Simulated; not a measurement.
# LiSe, PBE: a self-consistent calculation at fixed positions

Program: an electronic-structure code (development build), plane waves with its own PAW datasets. The cell is a known structure type with other elements put in, at an estimated volume. It was generated, and needn't be a real material.

## Input

Lengths are in Å, energies in eV and positions fractional. Keys for the starting density, mixing and convergence are left out.

```yaml
crystal:
  lattice:
    - [0.0, 2.718586, 2.718586]
    - [2.718586, 0.0, 2.718586]
    - [2.718586, 2.718586, 0.0]
  atoms:
    - { symbol: Li, position: [0.0, 0.0, 0.0] }
    - { symbol: Se, position: [0.5, 0.5, 0.5] }
kpoints:
  mp_grid: { grid: [6, 6, 6], shift: [0.0, 0.0, 0.0] }
magnetization:
  spin_polarized: false
scf:
  occupations: { method: cold, width: 0.0914 }
  lower_state_search: "off"
hamiltonian:
  pseudopotentials: { kind: paw }
  xc: pbe
basis:
  ecutwfc: 420
```

## Result

- Free energy: -5674.9353 eV per cell, -2837.4676 eV per atom (its zero depends on the PAW datasets)
- Energy extrapolated to zero smearing: -5674.9348 eV per cell
- Valence electrons: 19
- k-points at the start of the run: 16
- Spin: not polarised

Electrons near each atom are the smooth valence density's integral over a sphere (radii in Å: Li 1.40, Se 1.40). The spheres may overlap, only waves up to 11 Å⁻¹ are summed, and the values aren't ionic charges.

| Atom | Electrons |
|---|---|
| Li 1 | 2.71 |
| Se 2 | 14.79 |

Long-wave Fourier components of the smooth valence density, as its integral over the cell times exp(-iG·r), in electrons:

| h k l | d, Å | Re | Im |
|---|---|---|---|
| 0 0 1 | 3.139 | -9.29 | 0.00 |
| 0 1 0 | 3.139 | -9.29 | 0.00 |
| 1 0 0 | 3.139 | -9.29 | 0.00 |
| 1 1 1 | 3.139 | -9.29 | 0.00 |
| 0 1 1 | 2.719 | 11.8 | 0.00 |
| 1 0 1 | 2.719 | 11.8 | 0.00 |
| 1 1 0 | 2.719 | 11.8 | 0.00 |
| 0 1 -1 | 1.922 | 8.92 | 0.00 |
| 1 0 -1 | 1.922 | 8.92 | 0.00 |
| 1 1 2 | 1.922 | 8.92 | 0.00 |
| 1 -1 0 | 1.922 | 8.92 | 0.00 |
| 1 2 1 | 1.922 | 8.92 | 0.00 |
| 2 1 1 | 1.922 | 8.92 | 0.00 |
| 1 1 -1 | 1.639 | -4.94 | 0.00 |

This state isn't known to be the ground state.
